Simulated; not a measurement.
# Br2YbBaH2, PBE: a self-consistent calculation at fixed positions

Program: an electronic-structure code (development build), plane waves with its own PAW datasets. The cell is a crystal's, with a point defect. It was generated, and needn't be a real material.

## Input

Lengths are in Å, energies in eV and positions fractional. Keys for the starting density, mixing and convergence are left out.

```yaml
crystal:
  lattice:
    - [4.317932, -0.09263, -0.059477]
    - [-0.09263, 4.264277, 0.067871]
    - [-0.096985, 0.110672, 7.037573]
  atoms:
    - { symbol: Br, position: [0.252712, 0.257489, 0.654873] }
    - { symbol: Br, position: [0.740957, 0.741524, 0.349797] }
    - { symbol: Yb, position: [0.254859, 0.231941, 0.176657] }
    - { symbol: Ba, position: [0.763225, 0.746368, 0.798094] }
    - { symbol: H, position: [0.749471, 0.260461, 0.994162] }
    - { symbol: H, position: [0.261809, 0.748608, 0.988373] }
kpoints:
  mp_grid: { grid: [4, 4, 3], shift: [0.0, 0.0, 0.5] }
magnetization:
  spin_polarized: false
scf:
  occupations: { method: fermi_dirac }
  lower_state_search: "off"
hamiltonian:
  pseudopotentials: { kind: paw }
  xc: pbe
basis:
  ecutwfc: 420
```

## Result

- Free energy: -25350.0887 eV per cell, -4225.0148 eV per atom (its zero depends on the PAW datasets)
- Energy extrapolated to zero smearing: -25350.0736 eV per cell
- Valence electrons: 50
- k-points at the start of the run: 26
- Spin: not polarised

Electrons near each atom are the smooth valence density's integral over a sphere (radii in Å: Br 1.40, Yb 1.40, Ba 1.40, H 0.66). The spheres may overlap, only waves up to 11 Å⁻¹ are summed, and the values aren't ionic charges.

| Atom | Electrons |
|---|---|
| Br 1 | 6.16 |
| Br 2 | 6.12 |
| Yb 3 | 21.95 |
| Ba 4 | 7.43 |
| H 5 | 0.65 |
| H 6 | 0.65 |

Long-wave Fourier components of the smooth valence density, as its integral over the cell times exp(-iG·r), in electrons:

| h k l | d, Å | Re | Im |
|---|---|---|---|
| 0 0 1 | 7.033 | 7.24 | -11.9 |
| 1 0 0 | 4.314 | -0.54 | -13.8 |
| 0 1 0 | 4.260 | 1.54 | -13.6 |
| 1 0 -1 | 3.721 | 14.4 | -7.85 |
| 0 1 1 | 3.694 | -13.3 | -8.73 |
| 1 0 1 | 3.634 | -14.3 | -5.81 |
| 0 1 -1 | 3.595 | 15.3 | -4.81 |
| 0 0 2 | 3.517 | -15.2 | -11.5 |
| 1 -1 0 | 3.098 | 24.7 | -2.67 |
| 1 1 0 | 2.969 | -23.8 | -1.39 |
| 1 -1 -1 | 2.879 | 5.22 | 10.1 |
| 1 -1 1 | 2.792 | 1.66 | -12.3 |
| 1 0 -2 | 2.762 | 18.8 | 6.84 |
| 0 1 2 | 2.754 | -19.7 | 5.71 |

This state isn't known to be the ground state.
